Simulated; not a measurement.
# Li4, r2SCAN: a self-consistent calculation at fixed positions

Program: an electronic-structure code (development build), plane waves with its own PAW datasets. The cell is strained, with displaced atoms. It was generated, and needn't be a real material.

## Input

Lengths are in Å, energies in eV and positions fractional. Keys for the starting density, mixing and convergence are left out.

```yaml
crystal:
  lattice:
    - [-2.248042, 0.047374, 2.200948]
    - [2.249957, -4.549364, 2.108116]
    - [2.18708, 4.581235, 2.234734]
  atoms:
    - { symbol: Li, position: [0.935212, 0.124119, 0.002028] }
    - { symbol: Li, position: [0.986059, 0.485434, 0.456262] }
    - { symbol: Li, position: [0.504558, 0.048009, 0.53775] }
    - { symbol: Li, position: [0.58118, 0.579137, 0.015508] }
kpoints:
  mp_grid: { grid: [6, 4, 4], shift: [0.0, 0.0, 0.0] }
magnetization:
  spin_polarized: false
scf:
  occupations: { method: fermi_dirac, width: 0.0215 }
  lower_state_search: "off"
hamiltonian:
  pseudopotentials: { kind: paw }
  xc: r2scan
basis:
  ecutwfc: 500
```

## Result

- Free energy: -820.2492 eV per cell, -205.0623 eV per atom (its zero depends on the PAW datasets)
- Energy extrapolated to zero smearing: -820.2470 eV per cell
- Valence electrons: 12
- k-points at the start of the run: 52
- Spin: not polarised

Electrons near each atom are the smooth valence density's integral over a sphere (radii in Å: Li 1.40). The spheres may overlap, only waves up to 11 Å⁻¹ are summed, and the values aren't ionic charges.

| Atom | Electrons |
|---|---|
| Li 1 | 2.48 |
| Li 2 | 2.45 |
| Li 3 | 2.44 |
| Li 4 | 2.44 |

Long-wave Fourier components of the smooth valence density, as its integral over the cell times exp(-iG·r), in electrons:

| h k l | d, Å | Re | Im |
|---|---|---|---|
| 0 0 1 | 5.158 | 0.15 | -0.36 |
| 0 1 0 | 5.108 | -0.52 | -1.50 |
| 0 1 -1 | 4.564 | -0.50 | -0.98 |
| 1 0 0 | 3.144 | 0.05 | 1.78 |
| 0 1 1 | 3.103 | -0.10 | 1.28 |
| 0 1 -2 | 2.743 | -0.23 | 0.39 |
| 0 2 -1 | 2.721 | -2.18 | -2.23 |
| 1 -1 0 | 2.720 | -0.99 | 1.07 |
| 1 0 -1 | 2.686 | -0.02 | 2.01 |
| 1 0 1 | 2.684 | 0.21 | 0.57 |
| 1 1 0 | 2.637 | -0.77 | -1.77 |
| 1 -1 1 | 2.626 | 5.54 | 1.84 |
| 0 0 2 | 2.579 | 6.17 | -0.26 |
| 1 1 -1 | 2.554 | 5.84 | -2.20 |

This state isn't known to be the ground state.
